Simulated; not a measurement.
# Cu4Na4Te4, r2SCAN: a self-consistent calculation at fixed positions

Program: an electronic-structure code (development build), plane waves with its own PAW datasets. The cell is a slab in vacuum. It was generated, and needn't be a real material.

## Input

Lengths are in Å, energies in eV and positions fractional. Keys for the starting density, mixing and convergence are left out.

```yaml
crystal:
  lattice:
    - [7.276913, 0.0, 0.0]
    - [0.199918, -4.416224, 0.0]
    - [0.0, 0.0, 23.2159067]
  atoms:
    - { symbol: Cu, position: [0.498535, 0.252815, 0.36739263] }
    - { symbol: Cu, position: [0.492117, 0.273409, 0.543908] }
    - { symbol: Cu, position: [0.497263, 0.749326, 0.45506113] }
    - { symbol: Cu, position: [0.487677, 0.771311, 0.63387172] }
    - { symbol: Na, position: [0.159043, 0.257931, 0.45481247] }
    - { symbol: Na, position: [0.154885, 0.267422, 0.63248768] }
    - { symbol: Na, position: [0.836641, 0.752175, 0.36612828] }
    - { symbol: Na, position: [0.825896, 0.762068, 0.54458317] }
    - { symbol: Te, position: [0.720208, 0.264438, 0.45361218] }
    - { symbol: Te, position: [0.712441, 0.264277, 0.6292071] }
    - { symbol: Te, position: [0.277166, 0.761023, 0.3675216] }
    - { symbol: Te, position: [0.267482, 0.760205, 0.54391643] }
kpoints:
  mp_grid: { grid: [3, 4, 1], shift: [0.0, 0.0, 0.0] }
magnetization:
  spin_polarized: false
scf:
  occupations: { method: fermi_dirac }
  lower_state_search: "off"
hamiltonian:
  pseudopotentials: { kind: paw }
  xc: r2scan
efield:
  axis: 3
  dipole_correction: true
basis:
  ecutwfc: 500
```

## Result

- Free energy: -60463.2441 eV per cell, -5038.6037 eV per atom (its zero depends on the PAW datasets)
- Energy extrapolated to zero smearing: -60463.2410 eV per cell
- Valence electrons: 176
- k-points at the start of the run: 7
- Spin: not polarised

Electrons near each atom are the smooth valence density's integral over a sphere (radii in Å: Cu 1.40, Na 1.40, Te 1.40). The spheres may overlap, only waves up to 11 Å⁻¹ are summed, and the values aren't ionic charges.

| Atom | Electrons |
|---|---|
| Cu 1 | 18.33 |
| Cu 2 | 18.50 |
| Cu 3 | 18.49 |
| Cu 4 | 18.29 |
| Na 5 | 8.28 |
| Na 6 | 8.20 |
| Na 7 | 8.20 |
| Na 8 | 8.29 |
| Te 9 | 14.26 |
| Te 10 | 14.20 |
| Te 11 | 14.19 |
| Te 12 | 14.25 |

Long-wave Fourier components of the smooth valence density, as its integral over the cell times exp(-iG·r), in electrons:

| h k l | d, Å | Re | Im |
|---|---|---|---|
| 0 0 1 | 23.216 | -143 | -0.56 |
| 0 0 2 | 11.608 | 64.3 | 0.63 |
| 0 0 3 | 7.739 | 11.0 | -0.21 |
| 1 0 0 | 7.269 | -65.0 | -2.49 |
| 1 0 1 | 6.937 | 47.0 | 1.63 |
| 1 0 -1 | 6.937 | 58.2 | 2.02 |
| 1 0 2 | 6.161 | -18.2 | -0.40 |
| 1 0 -2 | 6.161 | -28.4 | -0.41 |
| 0 0 4 | 5.804 | -43.3 | -0.23 |
| 1 0 3 | 5.298 | -2.48 | 0.01 |
| 1 0 -3 | 5.298 | -7.17 | -1.09 |
| 0 0 5 | 4.643 | 27.0 | 0.30 |
| 1 0 4 | 4.536 | 4.86 | -0.77 |
| 1 0 -4 | 4.536 | 28.5 | 1.28 |

This state isn't known to be the ground state.
